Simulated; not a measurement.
# Se4Br4Hg6, a composed functional: a self-consistent calculation at fixed positions

Program: an electronic-structure code (development build), plane waves with its own PAW datasets. The cell is a known structure type with other elements put in, then strained and with its atoms displaced. It was generated, and needn't be a real material.

## Input

Lengths are in Å, energies in eV and positions fractional. Keys for the starting density, mixing and convergence are left out.

```yaml
crystal:
  lattice:
    - [-4.730608, 4.654931, 4.62135]
    - [4.498126, -4.827837, 4.561774]
    - [4.649009, 4.746238, -4.794256]
  atoms:
    - { symbol: Se, position: [0.596487, 0.598521, 0.549224] }
    - { symbol: Se, position: [0.477292, 0.981013, 0.94859] }
    - { symbol: Se, position: [0.947428, 0.482307, 0.024572] }
    - { symbol: Se, position: [0.013865, 0.95731, 0.478123] }
    - { symbol: Br, position: [0.009929, 0.03202, 0.017246] }
    - { symbol: Br, position: [0.499658, 0.016464, 0.462304] }
    - { symbol: Br, position: [0.460667, 0.532436, 0.010433] }
    - { symbol: Br, position: [0.005612, 0.481602, 0.489297] }
    - { symbol: Hg, position: [0.2538, 0.549338, 0.294779] }
    - { symbol: Hg, position: [0.743157, 0.963675, 0.210895] }
    - { symbol: Hg, position: [0.323512, 0.23948, 0.565781] }
    - { symbol: Hg, position: [0.219735, 0.755518, 0.957434] }
    - { symbol: Hg, position: [0.583604, 0.305059, 0.262368] }
    - { symbol: Hg, position: [0.92919, 0.173251, 0.729618] }
kpoints:
  mp_grid: { grid: [3, 3, 3], shift: [0.5, 0.5, 0.0] }
magnetization:
  spin_polarized: false
scf:
  occupations: { method: gaussian, width: 0.0404 }
  lower_state_search: "off"
hamiltonian:
  pseudopotentials: { kind: paw }
  xc: { exchange: pbe, correlation: pbe }
basis:
  ecutwfc: 420
```

## Result

- Free energy: -115892.5693 eV per cell, -8278.0407 eV per atom (its zero depends on the PAW datasets)
- Energy extrapolated to zero smearing: -115892.5693 eV per cell
- Valence electrons: 212
- k-points at the start of the run: 14
- Spin: not polarised

Electrons near each atom are the smooth valence density's integral over a sphere (radii in Å: Se 1.40, Br 1.40, Hg 1.40). The spheres may overlap, only waves up to 11 Å⁻¹ are summed, and the values aren't ionic charges.

| Atom | Electrons |
|---|---|
| Se 1 | 14.84 |
| Se 2 | 15.23 |
| Se 3 | 14.94 |
| Se 4 | 15.07 |
| Br 5 | 6.04 |
| Br 6 | 6.09 |
| Br 7 | 6.07 |
| Br 8 | 6.08 |
| Hg 9 | 18.59 |
| Hg 10 | 18.57 |
| Hg 11 | 18.56 |
| Hg 12 | 18.62 |
| Hg 13 | 18.59 |
| Hg 14 | 18.50 |

Long-wave Fourier components of the smooth valence density, as its integral over the cell times exp(-iG·r), in electrons:

| h k l | d, Å | Re | Im |
|---|---|---|---|
| 0 1 -1 | 6.690 | -2.55 | 11.4 |
| 1 0 -1 | 6.645 | -4.39 | -18.9 |
| 1 -1 0 | 6.613 | -7.25 | 17.3 |
| 0 0 1 | 6.489 | -3.30 | -20.6 |
| 1 0 0 | 6.441 | -2.95 | -9.17 |
| 0 1 0 | 6.313 | 6.42 | -11.8 |
| 1 -1 1 | 4.697 | -56.1 | 13.7 |
| 1 1 -1 | 4.585 | -49.2 | 0.43 |
| 1 -1 -1 | 4.569 | -59.2 | -0.65 |
| 0 1 -2 | 3.861 | 17.7 | 26.5 |
| 1 1 -2 | 3.860 | -15.9 | -49.2 |
| 1 -2 1 | 3.841 | -22.2 | -22.9 |
| 2 -1 -1 | 3.816 | 0.20 | 29.3 |
| 1 0 -2 | 3.815 | -15.3 | -27.1 |

This state isn't known to be the ground state.
